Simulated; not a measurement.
# Sn2H8, LDA: a self-consistent calculation at fixed positions

Program: an electronic-structure code (development build), plane waves with its own PAW datasets. The cell matches entry 2104156 of the Crystallography Open Database, at 1.049 times its volume per atom.

## Input

Lengths are in Å, energies in eV and positions fractional. Keys for the starting density, mixing and convergence are left out.

```yaml
crystal:
  lattice:
    - [0.0, 4.620488, 0.0]
    - [4.508437, -2.310244, 0.0]
    - [-0.155651, 2.310244, -7.760328]
  atoms:
    - { symbol: Sn, position: [0.9258, 0.75, 0.75] }
    - { symbol: Sn, position: [0.0742, 0.25, 0.25] }
    - { symbol: H, position: [0.9698, 0.4509, 0.8035] }
    - { symbol: H, position: [0.3224, 0.0491, 0.6965] }
    - { symbol: H, position: [0.0302, 0.5491, 0.1965] }
    - { symbol: H, position: [0.6776, 0.9509, 0.3035] }
    - { symbol: H, position: [0.7493, 0.6467, 0.5765] }
    - { symbol: H, position: [0.6791, 0.8533, 0.9235] }
    - { symbol: H, position: [0.2507, 0.3533, 0.4235] }
    - { symbol: H, position: [0.3209, 0.1467, 0.0765] }
kpoints:
  mp_grid: { grid: [5, 4, 3], shift: [0.0, 0.5, 0.0] }
magnetization:
  spin_polarized: false
scf:
  occupations: { method: fermi_dirac }
  lower_state_search: "off"
hamiltonian:
  pseudopotentials: { kind: paw }
  xc: lda
basis:
  ecutwfc: 420
```

## Result

- Free energy: -11880.9477 eV per cell, -1188.0948 eV per atom (its zero depends on the PAW datasets)
- Energy extrapolated to zero smearing: -11880.9477 eV per cell
- Valence electrons: 36
- k-points at the start of the run: 30
- Spin: not polarised

Electrons near each atom are the smooth valence density's integral over a sphere (radii in Å: Sn 1.40, H 0.66). The spheres may overlap, only waves up to 11 Å⁻¹ are summed, and the values aren't ionic charges.

| Atom | Electrons |
|---|---|
| Sn 1 | 12.59 |
| Sn 2 | 12.59 |
| H 3 | 0.62 |
| H 4 | 0.62 |
| H 5 | 0.62 |
| H 6 | 0.62 |
| H 7 | 0.63 |
| H 8 | 0.63 |
| H 9 | 0.63 |
| H 10 | 0.63 |

Long-wave Fourier components of the smooth valence density, as its integral over the cell times exp(-iG·r), in electrons:

| h k l | d, Å | Re | Im |
|---|---|---|---|
| 1 0 0 | 3.984 | 18.0 | 0.00 |
| 1 -1 1 | 3.984 | 18.0 | 0.00 |
| 1 0 1 | 3.966 | -9.11 | 0.00 |
| 1 -1 0 | 3.966 | 9.11 | 0.00 |
| 0 1 -1 | 3.932 | 20.7 | 0.00 |
| 0 0 2 | 3.880 | -20.3 | 0.00 |
| 0 1 1 | 3.864 | -19.2 | 0.00 |
| 1 0 -1 | 3.233 | 8.20 | 0.00 |
| 1 -1 2 | 3.233 | -8.20 | 0.00 |
| 1 0 2 | 3.205 | -17.2 | 0.00 |
| 1 -1 -1 | 3.205 | -17.2 | 0.00 |
| 1 1 0 | 2.493 | -10.1 | 0.00 |
| 1 -2 1 | 2.493 | 10.1 | 0.00 |
| 1 0 -2 | 2.488 | -12.2 | 0.00 |

This state isn't known to be the ground state.
